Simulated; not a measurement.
# K4HgP2, PBE: a self-consistent calculation at fixed positions

Program: an electronic-structure code (development build), plane waves with its own PAW datasets. The cell is strained, with displaced atoms. It was generated, and needn't be a real material.

## Input

Lengths are in Å, energies in eV and positions fractional. Keys for the starting density, mixing and convergence are left out.

```yaml
crystal:
  lattice:
    - [2.798933, 4.878859, 0.015195]
    - [-2.729537, 4.838792, -0.00168]
    - [0.003627, -3.226841, 8.82862]
  atoms:
    - { symbol: K, position: [0.388397, 0.399798, 0.177714] }
    - { symbol: K, position: [0.617744, 0.595708, 0.835226] }
    - { symbol: Hg, position: [0.004934, 0.984168, 0.996572] }
    - { symbol: P, position: [0.099392, 0.068829, 0.256709] }
    - { symbol: P, position: [0.881049, 0.93907, 0.736642] }
    - { symbol: K, position: [0.20394, 0.224818, 0.624833] }
    - { symbol: K, position: [0.807012, 0.779943, 0.375117] }
kpoints:
  mp_grid: { grid: [4, 4, 2], shift: [0.5, 0.0, 0.0] }
magnetization:
  spin_polarized: false
scf:
  occupations: { method: fermi_dirac }
  lower_state_search: "off"
hamiltonian:
  pseudopotentials: { kind: paw }
  xc: pbe
basis:
  ecutwfc: 420
```

## Result

- Free energy: -21478.4370 eV per cell, -3068.3481 eV per atom (its zero depends on the PAW datasets)
- Energy extrapolated to zero smearing: -21478.4367 eV per cell
- Valence electrons: 66
- k-points at the start of the run: 16
- Spin: not polarised

Electrons near each atom are the smooth valence density's integral over a sphere (radii in Å: K 1.40, Hg 1.40, P 1.39). The spheres may overlap, only waves up to 11 Å⁻¹ are summed, and the values aren't ionic charges.

| Atom | Electrons |
|---|---|
| K 1 | 7.86 |
| K 2 | 7.86 |
| Hg 3 | 18.86 |
| P 4 | 4.53 |
| P 5 | 4.52 |
| K 6 | 7.85 |
| K 7 | 7.85 |

Long-wave Fourier components of the smooth valence density, as its integral over the cell times exp(-iG·r), in electrons:

| h k l | d, Å | Re | Im |
|---|---|---|---|
| 0 0 1 | 8.833 | 14.4 | 0.08 |
| 1 1 -1 | 4.777 | 16.3 | 0.32 |
| 1 0 0 | 4.762 | 16.1 | -0.12 |
| 0 1 0 | 4.697 | 14.1 | 1.28 |
| 1 1 0 | 4.566 | 10.6 | 1.77 |
| 1 0 -1 | 4.532 | 11.0 | -0.20 |
| 0 1 -1 | 4.498 | 8.96 | 1.38 |
| 0 0 2 | 4.417 | 1.67 | 0.97 |
| 1 0 1 | 3.918 | 4.83 | 0.03 |
| 1 1 -2 | 3.913 | 5.85 | -0.78 |
| 0 1 1 | 3.867 | 8.13 | 1.98 |
| 1 1 1 | 3.586 | 31.8 | -0.05 |
| 1 0 -2 | 3.560 | 31.9 | -0.81 |
| 0 1 -2 | 3.555 | 31.3 | 1.97 |

This state isn't known to be the ground state.
